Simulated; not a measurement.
# N2C2POAlH6, PBE: a self-consistent calculation at fixed positions

Program: an electronic-structure code (development build), plane waves with its own PAW datasets. The system is an isolated atom, molecule or cluster in a periodic box.

## Input

Lengths are in Å, energies in eV and positions fractional. Keys for the starting density, mixing and convergence are left out.

```yaml
crystal:
  lattice:
    - [11.162474, 0.0, 0.0]
    - [0.0, 12.304512, 0.0]
    - [0.0, 0.0, 9.836485]
  atoms:
    - { symbol: "N", position: [0.360072269, 0.361452259, 0.557765775] }
    - { symbol: C, position: [0.493894311, 0.375770506, 0.571286092] }
    - { symbol: P, position: [0.560387362, 0.377896292, 0.417349791] }
    - { symbol: "N", position: [0.652938096, 0.473718217, 0.379324142] }
    - { symbol: O, position: [0.679798087, 0.550749726, 0.478446773] }
    - { symbol: C, position: [0.617910046, 0.644036746, 0.431053948] }
    - { symbol: Al, position: [0.492634251, 0.680522734, 0.50815171] }
    - { symbol: H, position: [0.320201913, 0.413094135, 0.636633864] }
    - { symbol: H, position: [0.340542816, 0.29048251, 0.578715286] }
    - { symbol: H, position: [0.509563387, 0.445014464, 0.632461813] }
    - { symbol: H, position: [0.519793316, 0.299057686, 0.62300817] }
    - { symbol: H, position: [0.650803433, 0.700531113, 0.363366136] }
    - { symbol: H, position: [0.363152444, 0.70951749, 0.58747797] }
kpoints:
  mp_grid: { grid: [1, 1, 1], shift: [0.0, 0.0, 0.0] }
magnetization:
  spin_polarized: false
scf:
  occupations: { method: fermi_dirac }
  lower_state_search: "off"
hamiltonian:
  pseudopotentials: { kind: paw }
  xc: pbe
basis:
  ecutwfc: 420
```

## Result

- Free energy: -3216.6797 eV per cell, -247.4369 eV per atom (its zero depends on the PAW datasets)
- Energy extrapolated to zero smearing: -3216.6793 eV per cell
- Valence electrons: 38
- k-points at the start of the run: 1
- Spin: not polarised

Electrons near each atom are the smooth valence density's integral over a sphere (radii in Å: N 1.02, C 1.06, P 1.39, O 0.95, Al 1.40, H 0.66). The spheres may overlap, only waves up to 11 Å⁻¹ are summed, and the values aren't ionic charges.

| Atom | Electrons |
|---|---|
| N 1 | 5.43 |
| C 2 | 4.73 |
| P 3 | 5.67 |
| N 4 | 5.21 |
| O 5 | 5.92 |
| C 6 | 4.54 |
| Al 7 | 2.62 |
| H 8 | 0.83 |
| H 9 | 1.17 |
| H 10 | 0.92 |
| H 11 | 0.85 |
| H 12 | 0.94 |
| H 13 | 0.62 |

Long-wave Fourier components of the smooth valence density, as its integral over the cell times exp(-iG·r), in electrons:

| h k l | d, Å | Re | Im |
|---|---|---|---|
| 0 1 0 | 12.305 | -26.2 | -4.04 |
| 1 0 0 | 11.162 | -25.8 | 8.37 |
| 0 0 1 | 9.836 | -31.2 | -2.50 |
| 1 1 0 | 8.267 | 11.4 | -4.38 |
| 1 -1 0 | 8.267 | 22.9 | -12.3 |
| 0 1 1 | 7.683 | 24.9 | 5.88 |
| 0 1 -1 | 7.683 | 18.2 | -0.05 |
| 1 0 1 | 7.380 | 29.3 | -5.78 |
| 1 0 -1 | 7.380 | 12.8 | -7.67 |
| 1 1 1 | 6.329 | -17.0 | 1.95 |
| 1 1 -1 | 6.329 | -0.44 | 5.82 |
| 1 -1 1 | 6.329 | -22.9 | 9.02 |
| 1 -1 -1 | 6.329 | -15.6 | 10.6 |
| 0 2 0 | 6.152 | 4.19 | 6.43 |

This state isn't known to be the ground state.
